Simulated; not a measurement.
# Pd2In, a composed functional: a self-consistent calculation at fixed positions

Program: an electronic-structure code (development build), plane waves with its own PAW datasets. The cell is a known structure type with other elements put in, at an estimated volume. It was generated, and needn't be a real material.

## Input

Lengths are in Å, energies in eV and positions fractional. Keys for the starting density, mixing and convergence are left out.

```yaml
crystal:
  lattice:
    - [3.324934, 0.0, 0.0]
    - [-1.662467, 2.87948, 0.0]
    - [0.0, 0.0, 5.412392]
  atoms:
    - { symbol: Pd, position: [0.6667, 0.3333, 0.803], spin: 1.0 }
    - { symbol: Pd, position: [0.3333, 0.6667, 0.254], spin: 1.0 }
    - { symbol: In, position: [0.0, 0.0, 0.027] }
kpoints:
  mp_grid: { grid: [4, 4, 2], shift: [0, 0, 0] }
magnetization:
  spin_polarized: true
scf:
  occupations: { method: gaussian, width: 0.1692 }
hamiltonian:
  pseudopotentials: { kind: paw }
  xc: { preset: r2scan0, exx: 0.274 }
basis:
  ecutwfc: 500
```

## Result

The hybrid ran on the mesh above. Its free energy and density were then corrected to a 6×6×4 mesh, by adding the change that an r2SCAN run showed between the two meshes.

- Free energy: -19577.1827 eV per cell, -6525.7276 eV per atom (its zero depends on the PAW datasets)
- Valence electrons: 49
- k-points at the start of the run: 14
- Spin: collinear, with every site's spin moment under 0.01 μB

Electrons near each atom are the smooth valence density's integral over a sphere (radii in Å: Pd 1.40, In 1.40). The spheres may overlap, only waves up to 11 Å⁻¹ are summed, and the values aren't ionic charges.

| Atom | Electrons |
|---|---|
| Pd 1 | 17.86 |
| Pd 2 | 17.84 |
| In 3 | 12.94 |

Long-wave Fourier components of the smooth valence density, as its integral over the cell times exp(-iG·r), in electrons:

| h k l | d, Å | Re | Im |
|---|---|---|---|
| 0 0 1 | 5.412 | 15.3 | -2.67 |
| 0 1 0 | 2.880 | -4.05 | 0.00 |
| 1 0 0 | 2.880 | -4.05 | 0.00 |
| 1 -1 0 | 2.880 | -4.05 | 0.00 |
| 0 0 2 | 2.706 | -12.6 | 4.85 |
| 0 1 1 | 2.542 | 21.7 | -3.87 |
| 0 1 -1 | 2.542 | -12.3 | -2.28 |
| 1 0 1 | 2.542 | -12.3 | 2.28 |
| 1 0 -1 | 2.542 | 21.7 | 3.87 |
| 1 -1 1 | 2.542 | 21.7 | -3.87 |
| 1 -1 -1 | 2.542 | -12.2 | -2.28 |
| 0 1 2 | 1.972 | 14.6 | -5.38 |
| 0 1 -2 | 1.972 | 7.19 | 2.60 |
| 1 0 2 | 1.972 | 7.19 | -2.60 |

This state isn't known to be the ground state.
